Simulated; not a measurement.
# Ce2Ag2Sn2, PBE: a self-consistent calculation at fixed positions

Program: an electronic-structure code (development build), plane waves with its own PAW datasets. The cell is a known structure type with other elements put in, then strained and with its atoms displaced. It was generated, and needn't be a real material.

## Input

Lengths are in Å, energies in eV and positions fractional. Keys for the starting density, mixing and convergence are left out.

```yaml
crystal:
  lattice:
    - [2.456531, 4.204947, 0.025803]
    - [-2.479167, 4.218016, 0.02821]
    - [-0.00377, 0.048839, 7.641497]
  atoms:
    - { symbol: Ce, position: [0.992886, 0.000858, 0.008079], spin: 1.0 }
    - { symbol: Ce, position: [0.997698, 0.004749, 0.511159], spin: 1.0 }
    - { symbol: Ag, position: [0.332905, 0.33092, 0.689899] }
    - { symbol: Ag, position: [0.658588, 0.681079, 0.179145] }
    - { symbol: Sn, position: [0.326792, 0.314462, 0.28241] }
    - { symbol: Sn, position: [0.654759, 0.680246, 0.779768] }
kpoints:
  mp_grid: { grid: [4, 4, 3], shift: [0.0, 0.5, 0.5] }
magnetization:
  spin_polarized: true
scf:
  occupations: { method: fermi_dirac, width: 0.138 }
  lower_state_search: "off"
hamiltonian:
  pseudopotentials: { kind: paw }
  xc: pbe
basis:
  ecutwfc: 420
```

## Result

- Free energy: -40384.0052 eV per cell, -6730.6675 eV per atom (its zero depends on the PAW datasets)
- Energy extrapolated to zero smearing: -40383.6318 eV per cell
- Valence electrons: 90
- k-points at the start of the run: 24
- Spin: collinear
- Total spin moment of the cell: about 1.9 μB

Electrons near each atom are the smooth valence density's integral over a sphere (radii in Å: Ce 1.40, Ag 1.40, Sn 1.40). The spheres may overlap, only waves up to 11 Å⁻¹ are summed, and the values aren't ionic charges. The spin moments are the program's own, from other spheres that don't overlap.

| Atom | Electrons | Spin moment, μB |
|---|---|---|
| Ce 1 | 9.30 | 0.88 |
| Ce 2 | 9.30 | 0.89 |
| Ag 3 | 18.10 | 0.00 |
| Ag 4 | 18.11 | 0.00 |
| Sn 5 | 12.31 | -0.01 |
| Sn 6 | 12.32 | -0.01 |

Long-wave Fourier components of the smooth valence density, as its integral over the cell times exp(-iG·r), in electrons:

| h k l | d, Å | Re | Im |
|---|---|---|---|
| 0 0 1 | 7.641 | 0.90 | 0.71 |
| 0 1 0 | 4.268 | -8.17 | 0.12 |
| 1 0 0 | 4.248 | -12.4 | -0.63 |
| 1 1 0 | 4.211 | -13.8 | -0.55 |
| 0 0 2 | 3.821 | -25.3 | -15.5 |
| 0 1 1 | 3.738 | 6.28 | 12.7 |
| 1 0 1 | 3.722 | 5.55 | 12.8 |
| 0 1 -1 | 3.715 | -6.27 | 15.1 |
| 1 1 1 | 3.708 | -7.26 | -11.2 |
| 1 0 -1 | 3.704 | -7.21 | 13.6 |
| 1 1 -1 | 3.668 | 6.75 | -13.7 |
| 0 1 2 | 2.857 | 23.2 | 5.21 |
| 1 0 2 | 2.849 | 25.2 | 7.05 |
| 1 1 2 | 2.848 | 24.2 | 4.56 |

This state isn't known to be the ground state. An open f shell has many self-consistent states, and a run often ends in a higher one.
